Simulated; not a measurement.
# Li4Se8Cl4, r2SCAN: a self-consistent calculation at fixed positions

Program: an electronic-structure code (development build), plane waves with its own PAW datasets. The cell is a known structure type with other elements put in, then strained and with its atoms displaced. It was generated, and needn't be a real material.

## Input

Lengths are in Å, energies in eV and positions fractional. Keys for the starting density, mixing and convergence are left out.

```yaml
crystal:
  lattice:
    - [6.975718, 0.046499, 0.000723]
    - [0.056061, 8.489376, 0.016149]
    - [0.000692, 0.012812, 6.648352]
  atoms:
    - { symbol: Li, position: [0.376925, 0.874325, 0.11008] }
    - { symbol: Li, position: [0.563285, 0.138237, 0.635482] }
    - { symbol: Li, position: [0.059933, 0.366332, 0.602011] }
    - { symbol: Li, position: [0.914962, 0.607589, 0.118023] }
    - { symbol: Se, position: [0.918677, 0.627642, 0.521039] }
    - { symbol: Se, position: [0.080039, 0.370991, 0.995438] }
    - { symbol: Se, position: [0.606498, 0.125679, 0.049738] }
    - { symbol: Se, position: [0.422221, 0.860224, 0.505055] }
    - { symbol: Se, position: [0.065162, 0.869023, 0.978694] }
    - { symbol: Se, position: [0.922115, 0.115264, 0.491124] }
    - { symbol: Se, position: [0.426098, 0.368497, 0.470888] }
    - { symbol: Se, position: [0.59126, 0.602778, 0.008399] }
    - { symbol: Cl, position: [0.073122, 0.86359, 0.644866] }
    - { symbol: Cl, position: [0.918749, 0.129638, 0.153402] }
    - { symbol: Cl, position: [0.413732, 0.374558, 0.103104] }
    - { symbol: Cl, position: [0.597767, 0.608709, 0.637372] }
kpoints:
  mp_grid: { grid: [3, 2, 3], shift: [0.0, 0.0, 0.5] }
magnetization:
  spin_polarized: false
scf:
  occupations: { method: fermi_dirac }
  lower_state_search: "off"
hamiltonian:
  pseudopotentials: { kind: paw }
  xc: r2scan
basis:
  ecutwfc: 500
```

## Result

- Free energy: -48975.2423 eV per cell, -3060.9526 eV per atom (its zero depends on the PAW datasets)
- Energy extrapolated to zero smearing: -48975.1025 eV per cell
- Valence electrons: 168
- k-points at the start of the run: 10
- Spin: not polarised

Electrons near each atom are the smooth valence density's integral over a sphere (radii in Å: Li 1.40, Se 1.40, Cl 1.28). The spheres may overlap, only waves up to 11 Å⁻¹ are summed, and the values aren't ionic charges.

| Atom | Electrons |
|---|---|
| Li 1 | 2.72 |
| Li 2 | 2.66 |
| Li 3 | 2.79 |
| Li 4 | 2.86 |
| Se 5 | 14.94 |
| Se 6 | 14.92 |
| Se 7 | 14.96 |
| Se 8 | 14.83 |
| Se 9 | 15.05 |
| Se 10 | 15.00 |
| Se 11 | 14.90 |
| Se 12 | 14.91 |
| Cl 13 | 6.24 |
| Cl 14 | 6.26 |
| Cl 15 | 6.20 |
| Cl 16 | 6.15 |

Long-wave Fourier components of the smooth valence density, as its integral over the cell times exp(-iG·r), in electrons:

| h k l | d, Å | Re | Im |
|---|---|---|---|
| 0 1 0 | 8.489 | -2.55 | -0.90 |
| 1 0 0 | 6.975 | 3.05 | 4.93 |
| 0 0 1 | 6.648 | 0.17 | -3.13 |
| 1 1 0 | 5.425 | 11.7 | 2.33 |
| 1 -1 0 | 5.354 | 9.78 | -2.30 |
| 0 1 1 | 5.244 | -17.2 | -9.37 |
| 0 1 -1 | 5.224 | 11.9 | -5.26 |
| 1 0 1 | 4.813 | 4.04 | 8.80 |
| 1 0 -1 | 4.812 | -0.18 | -6.04 |
| 0 2 0 | 4.244 | -0.60 | 0.56 |
| 1 1 1 | 4.208 | 7.88 | 2.00 |
| 1 1 -1 | 4.198 | -4.52 | 5.52 |
| 1 -1 -1 | 4.175 | -6.22 | 0.22 |
| 1 -1 1 | 4.165 | 7.35 | 2.84 |

This state isn't known to be the ground state.
